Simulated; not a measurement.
# Ho2N2, PBE +U with spin-orbit coupling: a self-consistent calculation at fixed positions

Program: an electronic-structure code (development build), plane waves with its own PAW datasets. The cell is a known structure type with other elements put in, at an estimated volume. It was generated, and needn't be a real material.

## Input

Lengths are in Å, energies in eV and positions fractional. Keys for the starting density, mixing and convergence are left out.

```yaml
crystal:
  lattice:
    - [2.443431, 2.443431, 4.886862]
    - [-2.443431, 2.443431, 0.0]
    - [2.443431, 2.443431, 0.0]
  atoms:
    - { symbol: Ho, position: [0.0, 0.0, 0.0], spin: 4, spin_axis: [0.40825, 0.40825, 0.8165] }
    - { symbol: Ho, position: [0.5, 0.5, 0.0], spin: 4, spin_axis: [0.40825, 0.40825, 0.8165] }
    - { symbol: "N", position: [0.0, 0.5, 0.5] }
    - { symbol: "N", position: [0.5, 0.0, 0.5] }
kpoints:
  mp_grid: { grid: [4, 5, 6], shift: [0.5, 0.0, 0.0] }
magnetization:
  noncollinear: true
  spin_orbit: true
scf:
  occupations: { method: fermi_dirac }
hamiltonian:
  pseudopotentials: { kind: paw_fr }
  xc: pbe
  hubbard:
    projectors: all-electron-ortho-atomic
    sites: [{ species: Ho, l: f, u: 3.29, j: 0.5 }]
basis:
  ecutwfc: 420
```

## Result

- Free energy: -23440.3512 eV per cell, -5860.0878 eV per atom (its zero depends on the PAW datasets)
- Energy extrapolated to zero smearing: -23440.3479 eV per cell
- Valence electrons: 52
- k-points at the start of the run: 120 (the crystal's symmetry wasn't imposed)
- Spin: spinor wavefunctions
- Total spin moment of the cell: about (1.8, 1.8, 5.1) μB

Electrons near each atom are the smooth valence density's integral over a sphere (radii in Å: Ho 1.40, N 1.02). The spheres may overlap, only waves up to 11 Å⁻¹ are summed, and the values aren't ionic charges. The spin moments are the program's own, under a smooth weight round each atom that overlaps its neighbours', so an atom can show some of a neighbour's spin and they needn't add up to the total.

| Atom | Electrons | Spin moment (x, y, z), μB |
|---|---|---|
| Ho 1 | 18.93 | 0.07, 1.62, 2.44 |
| Ho 2 | 18.93 | 1.62, 0.07, 2.44 |
| N 3 | 4.82 | 0.01, 0.01, 0.03 |
| N 4 | 4.82 | 0.01, 0.01, 0.03 |

Eigenvalues of the Hubbard occupation matrices (spin and orbital together):

- Ho 1 4f: 0.00 0.02 0.02 0.02 1.00 1.00 1.00 1.00 1.00 1.00 1.00 1.00 1.00 1.00
- Ho 2 4f: 0.00 0.02 0.02 0.02 1.00 1.00 1.00 1.00 1.00 1.00 1.00 1.00 1.00 1.00

Long-wave Fourier components of the smooth valence density, as its integral over the cell times exp(-iG·r), in electrons:

| h k l | d, Å | Re | Im |
|---|---|---|---|
| 1 -1 0 | 2.821 | 19.1 | 0.00 |
| 2 0 1 | 2.821 | 19.1 | 0.00 |
| 0 0 1 | 2.821 | 19.1 | 0.00 |
| 1 1 0 | 2.821 | 19.1 | 0.00 |
| 1 1 1 | 2.443 | 28.6 | 0.00 |
| 1 -1 1 | 2.443 | 28.6 | 0.00 |
| 2 0 0 | 2.443 | 28.6 | 0.00 |
| 0 2 0 | 1.728 | 18.0 | 0.00 |
| 1 -1 -1 | 1.728 | 18.0 | 0.00 |
| 2 0 2 | 1.728 | 18.0 | 0.00 |
| 3 1 1 | 1.728 | 18.0 | 0.00 |
| 3 -1 1 | 1.728 | 18.0 | 0.00 |
| 1 1 -1 | 1.728 | 18.0 | 0.00 |
| 0 2 1 | 1.473 | 9.61 | 0.00 |

This state isn't known to be the ground state. An open f shell has many self-consistent states, and a run often ends in a higher one.
